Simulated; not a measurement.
# Pd2InLu, PBE +U with spin-orbit coupling: a self-consistent calculation at fixed positions

Program: an electronic-structure code (development build), plane waves with its own PAW datasets. The cell is a known structure type with other elements put in, then strained and with its atoms displaced. It was generated, and needn't be a real material.

## Input

Lengths are in Å, energies in eV and positions fractional. Keys for the starting density, mixing and convergence are left out.

```yaml
crystal:
  lattice:
    - [-0.079101, 3.183218, 3.293373]
    - [3.311994, -0.065346, 3.279618]
    - [3.321869, 3.179338, -0.075221]
  atoms:
    - { symbol: Pd, position: [0.242543, 0.272003, 0.235356], spin: 1, spin_axis: [0.72234, 0.69135, -0.01636] }
    - { symbol: Pd, position: [0.768761, 0.745593, 0.74419], spin: 1, spin_axis: [0.72234, 0.69135, -0.01636] }
    - { symbol: In, position: [0.983668, 0.025149, 0.98726] }
    - { symbol: Lu, position: [0.502957, 0.509408, 0.484083] }
kpoints:
  mp_grid: { grid: [5, 5, 5], shift: [0.0, 0.5, 0.0] }
magnetization:
  noncollinear: true
  spin_orbit: true
scf:
  occupations: { method: fermi_dirac }
hamiltonian:
  pseudopotentials: { kind: paw_fr }
  xc: pbe
  hubbard:
    projectors: all-electron-ortho-atomic
    sites: [{ species: Pd, l: d, u: 3.75, j: 0.89 }]
basis:
  ecutwfc: 420
```

## Result

- Free energy: -34300.6250 eV per cell, -8575.1563 eV per atom (its zero depends on the PAW datasets)
- Energy extrapolated to zero smearing: -34300.5918 eV per cell
- Valence electrons: 74
- k-points at the start of the run: 125
- Spin: spinor wavefunctions, with every site's spin moment under 0.01 μB

Electrons near each atom are the smooth valence density's integral over a sphere (radii in Å: Pd 1.40, In 1.40, Lu 1.40). The spheres may overlap, only waves up to 11 Å⁻¹ are summed, and the values aren't ionic charges.

| Atom | Electrons |
|---|---|
| Pd 1 | 17.46 |
| Pd 2 | 17.47 |
| In 3 | 11.62 |
| Lu 4 | 22.97 |

Eigenvalues of the Hubbard occupation matrices (spin and orbital together):

- Pd 1 4d: 0.94 0.94 0.94 0.94 0.94 0.94 0.95 0.95 0.95 0.95
- Pd 2 4d: 0.93 0.93 0.94 0.94 0.94 0.94 0.95 0.95 0.95 0.95

Long-wave Fourier components of the smooth valence density, as its integral over the cell times exp(-iG·r), in electrons:

| h k l | d, Å | Re | Im |
|---|---|---|---|
| 1 0 0 | 3.841 | -8.10 | 1.21 |
| 0 0 1 | 3.836 | -9.49 | -1.16 |
| 0 1 0 | 3.824 | -12.7 | -0.16 |
| 1 1 1 | 3.722 | -11.0 | -0.19 |
| 0 1 1 | 3.355 | 1.12 | -0.13 |
| 1 1 0 | 3.323 | 1.16 | 0.43 |
| 1 0 1 | 3.213 | 1.14 | 2.21 |
| 1 0 -1 | 2.393 | 39.3 | -3.48 |
| 1 -1 0 | 2.346 | 38.2 | 2.44 |
| 0 1 -1 | 2.332 | 37.9 | -5.81 |
| 1 2 1 | 2.330 | 38.2 | -2.78 |
| 1 1 2 | 2.296 | 37.6 | 3.00 |
| 2 1 1 | 2.288 | 37.5 | -0.33 |
| 1 -1 -1 | 2.037 | -10.1 | 1.73 |

This state isn't known to be the ground state.
